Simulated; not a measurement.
# TbS2Cr, PBE: a self-consistent calculation at fixed positions

Program: an electronic-structure code (development build), plane waves with its own PAW datasets. The cell is disordered. It was generated, and needn't be a real material.

## Input

Lengths are in Å, energies in eV and positions fractional. Keys for the starting density, mixing and convergence are left out.

```yaml
crystal:
  lattice:
    - [4.409433, 0.318167, 0.088945]
    - [-0.468771, 4.069594, -0.312383]
    - [-0.953855, 0.194473, 4.62684]
  atoms:
    - { symbol: Tb, position: [0.395978, 0.666385, 0.363558] }
    - { symbol: S, position: [0.88607, 0.140002, 0.30339] }
    - { symbol: S, position: [0.482848, 0.157838, 0.907853] }
    - { symbol: Cr, position: [0.971671, 0.438582, 0.79052] }
kpoints:
  mp_grid: { grid: [4, 5, 4], shift: [0.5, 0.0, 0.0] }
magnetization:
  spin_polarized: false
scf:
  occupations: { method: fermi_dirac }
  lower_state_search: "off"
hamiltonian:
  pseudopotentials: { kind: paw }
  xc: pbe
basis:
  ecutwfc: 420
```

## Result

- Free energy: -15121.3114 eV per cell, -3780.3278 eV per atom (its zero depends on the PAW datasets)
- Energy extrapolated to zero smearing: -15120.8477 eV per cell
- Valence electrons: 45
- k-points at the start of the run: 40
- Spin: not polarised

Electrons near each atom are the smooth valence density's integral over a sphere (radii in Å: Tb 1.40, S 1.32, Cr 1.40). The spheres may overlap, only waves up to 11 Å⁻¹ are summed, and the values aren't ionic charges.

| Atom | Electrons |
|---|---|
| Tb 1 | 16.84 |
| S 2 | 5.32 |
| S 3 | 5.31 |
| Cr 4 | 13.02 |

Long-wave Fourier components of the smooth valence density, as its integral over the cell times exp(-iG·r), in electrons:

| h k l | d, Å | Re | Im |
|---|---|---|---|
| 0 0 1 | 4.651 | -4.77 | -1.76 |
| 1 0 0 | 4.346 | -1.33 | -4.66 |
| 0 1 0 | 4.104 | -12.8 | 1.84 |
| 1 0 -1 | 3.504 | 11.2 | -8.88 |
| 0 1 -1 | 3.106 | -8.22 | -4.05 |
| 1 -1 0 | 3.056 | -12.0 | 14.0 |
| 0 1 1 | 3.049 | 12.8 | -13.6 |
| 1 0 1 | 2.925 | 0.30 | 16.5 |
| 1 1 0 | 2.917 | 3.64 | -7.77 |
| 1 -1 -1 | 2.696 | -11.3 | -1.08 |
| 1 1 -1 | 2.635 | -10.1 | 19.7 |
| 1 -1 1 | 2.432 | 6.29 | -14.6 |
| 1 1 1 | 2.334 | -8.01 | -12.4 |
| 0 0 2 | 2.326 | -8.57 | 15.1 |

This state isn't known to be the ground state.
